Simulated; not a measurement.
# Cr2F8Sr2, a composed functional +U: a self-consistent calculation at fixed positions

Program: an electronic-structure code (development build), plane waves with its own PAW datasets. The cell matches entry 1534091 of the Crystallography Open Database, at 1.003 times its volume per atom.

## Input

Lengths are in Å, energies in eV and positions fractional. Keys for the starting density, mixing and convergence are left out.

```yaml
crystal:
  lattice:
    - [0.0, 5.679161, 0.0]
    - [5.679161, 0.0, 0.0]
    - [2.839581, 2.839581, -5.46593]
  atoms:
    - { symbol: Cr, position: [0.5, 0.0, 0.0] }
    - { symbol: Cr, position: [0.0, 0.5, 0.0] }
    - { symbol: F, position: [0.8043, 0.3043, 0.752] }
    - { symbol: F, position: [0.3043, 0.4437, 0.752] }
    - { symbol: F, position: [0.4437, 0.9437, 0.752] }
    - { symbol: F, position: [0.9437, 0.8043, 0.752] }
    - { symbol: F, position: [0.6957, 0.5563, 0.248] }
    - { symbol: F, position: [0.1957, 0.6957, 0.248] }
    - { symbol: F, position: [0.0563, 0.1957, 0.248] }
    - { symbol: F, position: [0.5563, 0.0563, 0.248] }
    - { symbol: Sr, position: [0.25, 0.25, 0.5] }
    - { symbol: Sr, position: [0.75, 0.75, 0.5] }
kpoints:
  mp_grid: { grid: [4, 4, 4], shift: [0.0, 0.0, 0.5] }
magnetization:
  spin_polarized: false
scf:
  occupations: { method: methfessel_paxton, width: 0.0536 }
  lower_state_search: "off"
hamiltonian:
  pseudopotentials: { kind: paw }
  xc: { exchange: r2scan, correlation: pbe }
  hubbard:
    projectors: all-electron-ortho-atomic
    sites: [{ species: Cr, l: d, u_eff: 4.07 }]
basis:
  ecutwfc: 500
```

## Result

- Free energy: -20360.9938 eV per cell, -1696.7495 eV per atom (its zero depends on the PAW datasets)
- Energy extrapolated to zero smearing: -20360.9938 eV per cell
- Valence electrons: 104
- k-points at the start of the run: 11
- Spin: not polarised

Electrons near each atom are the smooth valence density's integral over a sphere (radii in Å: Cr 1.40, F 0.96, Sr 1.40). The spheres may overlap, only waves up to 11 Å⁻¹ are summed, and the values aren't ionic charges.

| Atom | Electrons |
|---|---|
| Cr 1 | 13.34 |
| Cr 2 | 13.34 |
| F 3 | 6.79 |
| F 4 | 6.79 |
| F 5 | 6.79 |
| F 6 | 6.79 |
| F 7 | 6.79 |
| F 8 | 6.79 |
| F 9 | 6.79 |
| F 10 | 6.79 |
| Sr 11 | 8.04 |
| Sr 12 | 8.04 |

Eigenvalues of the Hubbard occupation matrices (for one spin):

- Cr 1 3d: 0.04 0.06 0.15 0.99 0.99
- Cr 2 3d: 0.04 0.06 0.15 0.99 0.99

Long-wave Fourier components of the smooth valence density, as its integral over the cell times exp(-iG·r), in electrons:

| h k l | d, Å | Re | Im |
|---|---|---|---|
| 0 0 1 | 5.466 | 9.65 | 0.00 |
| 1 -1 0 | 4.016 | -18.2 | 0.00 |
| 1 1 1 | 4.016 | -18.2 | 0.00 |
| 1 -1 -1 | 3.236 | -29.8 | 0.00 |
| 1 1 2 | 3.236 | -29.8 | 0.00 |
| 1 -1 1 | 3.236 | -29.8 | 0.00 |
| 1 1 0 | 3.236 | -29.8 | 0.00 |
| 0 2 1 | 2.840 | -0.87 | 0.00 |
| 2 0 1 | 2.840 | -0.87 | 0.00 |
| 0 0 2 | 2.733 | -16.2 | 0.00 |
| 0 2 0 | 2.520 | 8.87 | 0.00 |
| 0 2 2 | 2.520 | 8.87 | 0.00 |
| 2 0 0 | 2.520 | 8.87 | 0.00 |
| 2 0 2 | 2.520 | 8.87 | 0.00 |

A later search on this cell and these settings reached a state 63 meV per atom lower, so the state above isn't the ground state.
